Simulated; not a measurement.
# Pd3Sn, PBE: a self-consistent calculation at fixed positions

Program: an electronic-structure code (development build), plane waves with its own PAW datasets. The cell is strained, with displaced atoms. It was generated, and needn't be a real material.

## Input

Lengths are in Å, energies in eV and positions fractional. Keys for the starting density, mixing and convergence are left out.

```yaml
crystal:
  lattice:
    - [3.941079, -0.015828, 0.082325]
    - [-0.015828, 3.812326, -0.034125]
    - [0.082325, -0.034125, 3.930895]
  atoms:
    - { symbol: Pd, position: [0.498565, 0.5097, 0.971253] }
    - { symbol: Pd, position: [0.995983, 0.488679, 0.471341] }
    - { symbol: Pd, position: [0.467416, 0.977565, 0.548414] }
    - { symbol: Sn, position: [0.999173, 0.947682, 0.021334] }
kpoints:
  mp_grid: { grid: [5, 5, 5], shift: [0.5, 0.0, 0.0] }
magnetization:
  spin_polarized: false
scf:
  occupations: { method: fermi_dirac }
  lower_state_search: "off"
hamiltonian:
  pseudopotentials: { kind: paw }
  xc: pbe
basis:
  ecutwfc: 420
```

## Result

- Free energy: -26943.6094 eV per cell, -6735.9023 eV per atom (its zero depends on the PAW datasets)
- Energy extrapolated to zero smearing: -26943.5938 eV per cell
- Valence electrons: 68
- k-points at the start of the run: 63
- Spin: not polarised

Electrons near each atom are the smooth valence density's integral over a sphere (radii in Å: Pd 1.40, Sn 1.40). The spheres may overlap, only waves up to 11 Å⁻¹ are summed, and the values aren't ionic charges.

| Atom | Electrons |
|---|---|
| Pd 1 | 17.65 |
| Pd 2 | 17.61 |
| Pd 3 | 17.63 |
| Sn 4 | 12.61 |

Long-wave Fourier components of the smooth valence density, as its integral over the cell times exp(-iG·r), in electrons:

| h k l | d, Å | Re | Im |
|---|---|---|---|
| 1 0 0 | 3.938 | -3.71 | -2.55 |
| 0 0 1 | 3.928 | -3.44 | 2.82 |
| 0 1 0 | 3.812 | -4.55 | 4.94 |
| 1 0 1 | 2.841 | -3.07 | -6.50 |
| 0 1 -1 | 2.760 | -2.79 | 0.08 |
| 1 -1 0 | 2.749 | -3.70 | -1.84 |
| 1 1 0 | 2.729 | -3.03 | -2.81 |
| 1 0 -1 | 2.725 | -4.45 | 9.80 |
| 0 1 1 | 2.712 | -3.53 | 4.61 |
| 1 -1 1 | 2.298 | 31.7 | -1.43 |
| 1 1 1 | 2.259 | 31.8 | 5.07 |
| 1 1 -1 | 2.224 | 29.0 | 5.17 |
| 1 -1 -1 | 2.210 | 30.5 | -0.88 |
| 2 0 0 | 1.969 | 26.2 | 3.43 |

This state isn't known to be the ground state.
